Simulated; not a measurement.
# Dy2Ru4Si4, PBE: a self-consistent calculation at fixed positions

Program: an electronic-structure code (development build), plane waves with its own PAW datasets. The cell is strained, with displaced atoms. It was generated, and needn't be a real material.

## Input

Lengths are in Å, energies in eV and positions fractional. Keys for the starting density, mixing and convergence are left out.

```yaml
crystal:
  lattice:
    - [-1.889276, 6.081992, 4.605428]
    - [4.102502, 0.06829, 0.052332]
    - [2.025856, 2.120475, -4.668207]
  atoms:
    - { symbol: Dy, position: [0.00746, 0.012067, 0.015456] }
    - { symbol: Dy, position: [0.507446, 0.019177, 0.488688] }
    - { symbol: Ru, position: [0.373394, 0.255654, 0.882783] }
    - { symbol: Ru, position: [0.892088, 0.231365, 0.370013] }
    - { symbol: Ru, position: [0.122891, 0.76894, 0.608748] }
    - { symbol: Ru, position: [0.625926, 0.745102, 0.118729] }
    - { symbol: Si, position: [0.171368, 0.352729, 0.463204] }
    - { symbol: Si, position: [0.670529, 0.353173, 0.959842] }
    - { symbol: Si, position: [0.328729, 0.626486, 0.041144] }
    - { symbol: Si, position: [0.819349, 0.639176, 0.537974] }
kpoints:
  mp_grid: { grid: [3, 5, 4], shift: [0.5, 0.0, 0.0] }
magnetization:
  spin_polarized: false
scf:
  occupations: { method: fermi_dirac }
  lower_state_search: "off"
hamiltonian:
  pseudopotentials: { kind: paw }
  xc: pbe
basis:
  ecutwfc: 420
```

## Result

- Free energy: -47267.7193 eV per cell, -4726.7719 eV per atom (its zero depends on the PAW datasets)
- Energy extrapolated to zero smearing: -47266.9050 eV per cell
- Valence electrons: 120
- k-points at the start of the run: 31
- Spin: not polarised

Electrons near each atom are the smooth valence density's integral over a sphere (radii in Å: Dy 1.40, Ru 1.40, Si 1.40). The spheres may overlap, only waves up to 11 Å⁻¹ are summed, and the values aren't ionic charges.

| Atom | Electrons |
|---|---|
| Dy 1 | 17.96 |
| Dy 2 | 17.93 |
| Ru 3 | 15.80 |
| Ru 4 | 15.83 |
| Ru 5 | 15.77 |
| Ru 6 | 15.80 |
| Si 7 | 4.64 |
| Si 8 | 4.33 |
| Si 9 | 4.37 |
| Si 10 | 4.16 |

Long-wave Fourier components of the smooth valence density, as its integral over the cell times exp(-iG·r), in electrons:

| h k l | d, Å | Re | Im |
|---|---|---|---|
| 1 0 0 | 7.465 | 1.17 | -1.01 |
| 0 0 1 | 5.002 | 0.13 | -4.18 |
| 1 0 -1 | 4.677 | -21.7 | 1.64 |
| 0 1 0 | 3.791 | 26.4 | -3.11 |
| 1 0 1 | 3.777 | 21.1 | -1.85 |
| 2 0 0 | 3.733 | 27.3 | -3.13 |
| 1 -1 -1 | 3.720 | 23.3 | 2.36 |
| 0 1 1 | 3.635 | -2.80 | -3.07 |
| 1 -1 0 | 3.573 | 4.02 | 0.13 |
| 2 0 -1 | 3.384 | -1.71 | 5.23 |
| 1 1 0 | 3.216 | 1.26 | -0.13 |
| 2 -1 -1 | 3.090 | -4.58 | -0.59 |
| 1 1 1 | 2.949 | -9.39 | -3.93 |
| 2 -1 0 | 2.851 | -8.22 | 1.63 |

This state isn't known to be the ground state.
